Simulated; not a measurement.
# SiI2, B3LYP5: a self-consistent calculation at fixed positions

Program: an electronic-structure code (development build), plane waves with its own PAW datasets. The cell is a known structure type with other elements put in, then strained and with its atoms displaced. It was generated, and needn't be a real material.

## Input

Lengths are in Å, energies in eV and positions fractional. Keys for the starting density, mixing and convergence are left out.

```yaml
crystal:
  lattice:
    - [0.114185, 4.145682, 4.211778]
    - [4.125965, 0.182771, 4.143192]
    - [4.242425, 4.193556, 0.066311]
  atoms:
    - { symbol: Si, position: [0.010069, 0.025631, 0.993046] }
    - { symbol: I, position: [0.261242, 0.243949, 0.250821] }
    - { symbol: I, position: [0.740202, 0.777326, 0.72407] }
kpoints:
  mp_grid: { grid: [2, 2, 2], shift: [0, 0, 0] }
magnetization:
  spin_polarized: false
scf:
  occupations: { method: fermi_dirac }
hamiltonian:
  pseudopotentials: { kind: paw }
  xc: b3lyp5
basis:
  ecutwfc: 420
```

## Result

The hybrid ran on the mesh above. Its free energy and density were then corrected to a 4×4×4 mesh, by adding the change that a BLYP run showed between the two meshes.

- Free energy: -15682.1883 eV per cell, -5227.3961 eV per atom (its zero depends on the PAW datasets)
- Valence electrons: 38
- k-points at the start of the run: 8
- Spin: not polarised

Electrons near each atom are the smooth valence density's integral over a sphere (radii in Å: Si 1.40, I 1.40). The spheres may overlap, only waves up to 11 Å⁻¹ are summed, and the values aren't ionic charges.

| Atom | Electrons |
|---|---|
| Si 1 | 2.28 |
| I 2 | 15.01 |
| I 3 | 15.01 |

Long-wave Fourier components of the smooth valence density, as its integral over the cell times exp(-iG·r), in electrons:

| h k l | d, Å | Re | Im |
|---|---|---|---|
| 1 1 1 | 4.893 | 3.30 | -0.34 |
| 0 0 1 | 4.789 | -0.23 | -0.09 |
| 1 0 0 | 4.714 | 0.21 | -0.11 |
| 0 1 0 | 4.610 | 4.70 | -0.49 |
| 1 1 0 | 4.143 | -23.6 | 1.41 |
| 0 1 1 | 4.122 | -23.6 | -0.51 |
| 1 0 1 | 4.072 | -23.1 | -1.89 |
| 1 1 2 | 2.982 | 20.7 | 1.60 |
| 2 1 1 | 2.953 | 20.6 | -0.14 |
| 1 0 -1 | 2.925 | 20.4 | -1.73 |
| 1 2 1 | 2.919 | 20.4 | -1.43 |
| 0 1 -1 | 2.857 | 19.5 | -2.91 |
| 1 -1 0 | 2.819 | 19.5 | 1.24 |
| 1 2 2 | 2.530 | 0.02 | -0.16 |

This state isn't known to be the ground state.
